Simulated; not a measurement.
# C4Li4Sb4, r2SCAN: a self-consistent calculation at fixed positions

Program: an electronic-structure code (development build), plane waves with its own PAW datasets. The cell is a known structure type with other elements put in, at an estimated volume. It was generated, and needn't be a real material.

## Input

Lengths are in Å, energies in eV and positions fractional. Keys for the starting density, mixing and convergence are left out.

```yaml
crystal:
  lattice:
    - [6.990473, 0.0, 0.0]
    - [0.0, 4.185715, 0.0]
    - [0.0, 0.0, 7.347748]
  atoms:
    - { symbol: C, position: [0.0034, 0.25, 0.2909] }
    - { symbol: C, position: [0.4966, 0.75, 0.7909] }
    - { symbol: C, position: [0.5034, 0.25, 0.2091] }
    - { symbol: C, position: [0.9966, 0.75, 0.7091] }
    - { symbol: Li, position: [0.339, 0.75, 0.4243] }
    - { symbol: Li, position: [0.161, 0.25, 0.9243] }
    - { symbol: Li, position: [0.839, 0.75, 0.0757] }
    - { symbol: Li, position: [0.661, 0.25, 0.5757] }
    - { symbol: Sb, position: [0.2752, 0.25, 0.5927] }
    - { symbol: Sb, position: [0.2248, 0.75, 0.0927] }
    - { symbol: Sb, position: [0.7752, 0.25, 0.9073] }
    - { symbol: Sb, position: [0.7248, 0.75, 0.4073] }
kpoints:
  mp_grid: { grid: [3, 4, 3], shift: [0.0, 0.5, 0.5] }
magnetization:
  spin_polarized: false
scf:
  occupations: { method: fermi_dirac }
  lower_state_search: "off"
hamiltonian:
  pseudopotentials: { kind: paw }
  xc: r2scan
basis:
  ecutwfc: 500
```

## Result

- Free energy: -27802.5481 eV per cell, -2316.8790 eV per atom (its zero depends on the PAW datasets)
- Energy extrapolated to zero smearing: -27802.4398 eV per cell
- Valence electrons: 88
- k-points at the start of the run: 8
- Spin: not polarised

Electrons near each atom are the smooth valence density's integral over a sphere (radii in Å: C 1.06, Li 1.40, Sb 1.40). The spheres may overlap, only waves up to 11 Å⁻¹ are summed, and the values aren't ionic charges.

| Atom | Electrons |
|---|---|
| C 1 | 3.02 |
| C 2 | 3.02 |
| C 3 | 3.02 |
| C 4 | 3.02 |
| Li 5 | 3.04 |
| Li 6 | 3.04 |
| Li 7 | 3.04 |
| Li 8 | 3.04 |
| Sb 9 | 13.01 |
| Sb 10 | 13.01 |
| Sb 11 | 13.01 |
| Sb 12 | 13.01 |

Long-wave Fourier components of the smooth valence density, as its integral over the cell times exp(-iG·r), in electrons:

| h k l | d, Å | Re | Im |
|---|---|---|---|
| 1 0 1 | 5.065 | 7.52 | 0.00 |
| 1 0 -1 | 5.065 | 7.52 | 0.00 |
| 0 0 2 | 3.674 | 11.5 | 0.00 |
| 0 1 1 | 3.637 | 15.7 | 0.00 |
| 0 1 -1 | 3.637 | -15.7 | 0.00 |
| 2 0 0 | 3.495 | -30.8 | 0.00 |
| 1 0 2 | 3.252 | -28.8 | 0.00 |
| 1 0 -2 | 3.252 | 28.8 | 0.00 |
| 1 1 1 | 3.226 | 25.2 | 0.00 |
| 1 1 -1 | 3.226 | 25.2 | 0.00 |
| 1 -1 1 | 3.226 | -25.2 | 0.00 |
| 1 -1 -1 | 3.226 | -25.2 | 0.00 |
| 2 0 1 | 3.156 | -3.54 | 0.00 |
| 2 0 -1 | 3.156 | 3.54 | 0.00 |

This state isn't known to be the ground state.
